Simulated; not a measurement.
# Au4Sb8, RPBE with spin-orbit coupling: a self-consistent calculation at fixed positions

Program: an electronic-structure code (development build), plane waves with its own PAW datasets. The cell is strained, with displaced atoms. It was generated, and needn't be a real material.

## Input

Lengths are in Å, energies in eV and positions fractional. Keys for the starting density, mixing and convergence are left out.

```yaml
crystal:
  lattice:
    - [6.727536, 0.004282, -0.011028]
    - [0.004282, 6.712787, -0.017222]
    - [-0.011028, -0.017222, 6.686154]
  atoms:
    - { symbol: Au, position: [0.990492, 0.971659, 0.995707] }
    - { symbol: Au, position: [0.506741, 0.997129, 0.493156] }
    - { symbol: Au, position: [0.470564, 0.506082, 0.016535] }
    - { symbol: Au, position: [0.984624, 0.499433, 0.491582] }
    - { symbol: Sb, position: [0.372722, 0.386827, 0.401644] }
    - { symbol: Sb, position: [0.104154, 0.636004, 0.882257] }
    - { symbol: Sb, position: [0.868576, 0.13808, 0.627122] }
    - { symbol: Sb, position: [0.59405, 0.852101, 0.125386] }
    - { symbol: Sb, position: [0.624025, 0.603773, 0.656005] }
    - { symbol: Sb, position: [0.890769, 0.393751, 0.097763] }
    - { symbol: Sb, position: [0.120838, 0.856973, 0.387738] }
    - { symbol: Sb, position: [0.397454, 0.129028, 0.90846] }
kpoints:
  mp_grid: { grid: [3, 3, 3], shift: [0.5, 0.5, 0.0] }
magnetization:
  noncollinear: true
  spin_orbit: true
scf:
  occupations: { method: fermi_dirac }
hamiltonian:
  pseudopotentials: { kind: paw_fr }
  xc: rpbe
basis:
  ecutwfc: 420
```

## Result

- Free energy: -104767.5145 eV per cell, -8730.6262 eV per atom (its zero depends on the PAW datasets)
- Energy extrapolated to zero smearing: -104767.4335 eV per cell
- Valence electrons: 196
- k-points at the start of the run: 14
- Spin: spinor wavefunctions, with every site's spin moment under 0.01 μB

Electrons near each atom are the smooth valence density's integral over a sphere (radii in Å: Au 1.40, Sb 1.40). The spheres may overlap, only waves up to 11 Å⁻¹ are summed, and the values aren't ionic charges.

| Atom | Electrons |
|---|---|
| Au 1 | 17.93 |
| Au 2 | 17.88 |
| Au 3 | 18.05 |
| Au 4 | 17.99 |
| Sb 5 | 13.08 |
| Sb 6 | 13.26 |
| Sb 7 | 13.06 |
| Sb 8 | 13.19 |
| Sb 9 | 13.10 |
| Sb 10 | 13.11 |
| Sb 11 | 13.05 |
| Sb 12 | 13.09 |

Long-wave Fourier components of the smooth valence density, as its integral over the cell times exp(-iG·r), in electrons:

| h k l | d, Å | Re | Im |
|---|---|---|---|
| 1 0 0 | 6.728 | -0.69 | 0.44 |
| 0 1 0 | 6.713 | -5.95 | 6.38 |
| 0 0 1 | 6.686 | 3.47 | 0.37 |
| 1 1 0 | 4.755 | -0.75 | 4.28 |
| 1 0 -1 | 4.750 | 5.00 | -4.83 |
| 0 1 -1 | 4.749 | -3.20 | 4.91 |
| 1 -1 0 | 4.749 | -4.69 | -1.89 |
| 1 0 1 | 4.735 | -6.50 | 0.52 |
| 0 1 1 | 4.725 | 3.07 | 4.54 |
| 1 1 -1 | 3.886 | 20.9 | -3.00 |
| 1 -1 1 | 3.874 | 27.0 | 0.89 |
| 1 -1 -1 | 3.869 | 22.7 | -1.94 |
| 1 1 1 | 3.864 | 20.2 | 5.33 |
| 2 0 0 | 3.364 | 60.3 | 7.98 |

This state isn't known to be the ground state.
